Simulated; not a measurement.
# CdNa4Ag2, PBE with spin-orbit coupling: a self-consistent calculation at fixed positions

Program: an electronic-structure code (development build), plane waves with its own PAW datasets. The cell is a known structure type with other elements put in, at an estimated volume. It was generated, and needn't be a real material.

## Input

Lengths are in Å, energies in eV and positions fractional. Keys for the starting density, mixing and convergence are left out.

```yaml
crystal:
  lattice:
    - [2.860858, 4.95515, 0.0]
    - [-2.860858, 4.95515, 0.0]
    - [-2.860858, 1.651713, 9.059134]
  atoms:
    - { symbol: Cd, position: [0.0, 0.0, 0.0] }
    - { symbol: Na, position: [0.3921, 0.2158, 0.1763] }
    - { symbol: Na, position: [0.6079, 0.7842, 0.8237] }
    - { symbol: Ag, position: [0.0884, 0.8232, 0.2652] }
    - { symbol: Ag, position: [0.9116, 0.1768, 0.7348] }
    - { symbol: Na, position: [0.208, 0.584, 0.624] }
    - { symbol: Na, position: [0.792, 0.416, 0.376] }
kpoints:
  mp_grid: { grid: [4, 4, 2], shift: [0.0, 0.0, 0.0] }
magnetization:
  noncollinear: true
  spin_orbit: true
scf:
  occupations: { method: gaussian, width: 0.1417 }
hamiltonian:
  pseudopotentials: { kind: paw_fr }
  xc: pbe
basis:
  ecutwfc: 420
```

## Result

- Free energy: -29387.3391 eV per cell, -4198.1913 eV per atom (its zero depends on the PAW datasets)
- Energy extrapolated to zero smearing: -29387.3129 eV per cell
- Valence electrons: 94
- k-points at the start of the run: 14
- Spin: spinor wavefunctions, with every site's spin moment under 0.01 μB

Electrons near each atom are the smooth valence density's integral over a sphere (radii in Å: Cd 1.40, Na 1.40, Ag 1.40). The spheres may overlap, only waves up to 11 Å⁻¹ are summed, and the values aren't ionic charges.

| Atom | Electrons |
|---|---|
| Cd 1 | 18.91 |
| Na 2 | 8.17 |
| Na 3 | 8.17 |
| Ag 4 | 18.06 |
| Ag 5 | 18.06 |
| Na 6 | 8.18 |
| Na 7 | 8.18 |

Long-wave Fourier components of the smooth valence density, as its integral over the cell times exp(-iG·r), in electrons:

| h k l | d, Å | Re | Im |
|---|---|---|---|
| 0 0 1 | 9.059 | 11.0 | 0.00 |
| 0 1 1 | 4.875 | 36.4 | 0.00 |
| 1 1 0 | 4.875 | 36.4 | 0.00 |
| 1 0 0 | 4.875 | 36.4 | 0.00 |
| 0 1 0 | 4.655 | 20.9 | 0.00 |
| 1 1 1 | 4.655 | 20.9 | 0.00 |
| 1 0 -1 | 4.655 | 20.9 | 0.00 |
| 0 0 2 | 4.530 | -23.2 | 0.00 |
| 1 1 -1 | 4.003 | -8.45 | 0.00 |
| 0 1 2 | 4.003 | -8.45 | 0.00 |
| 1 0 1 | 4.003 | -8.45 | 0.00 |
| 0 1 -1 | 3.662 | 15.9 | 0.00 |
| 1 0 -2 | 3.662 | 15.9 | 0.00 |
| 1 1 2 | 3.662 | 15.9 | 0.00 |

This state isn't known to be the ground state.
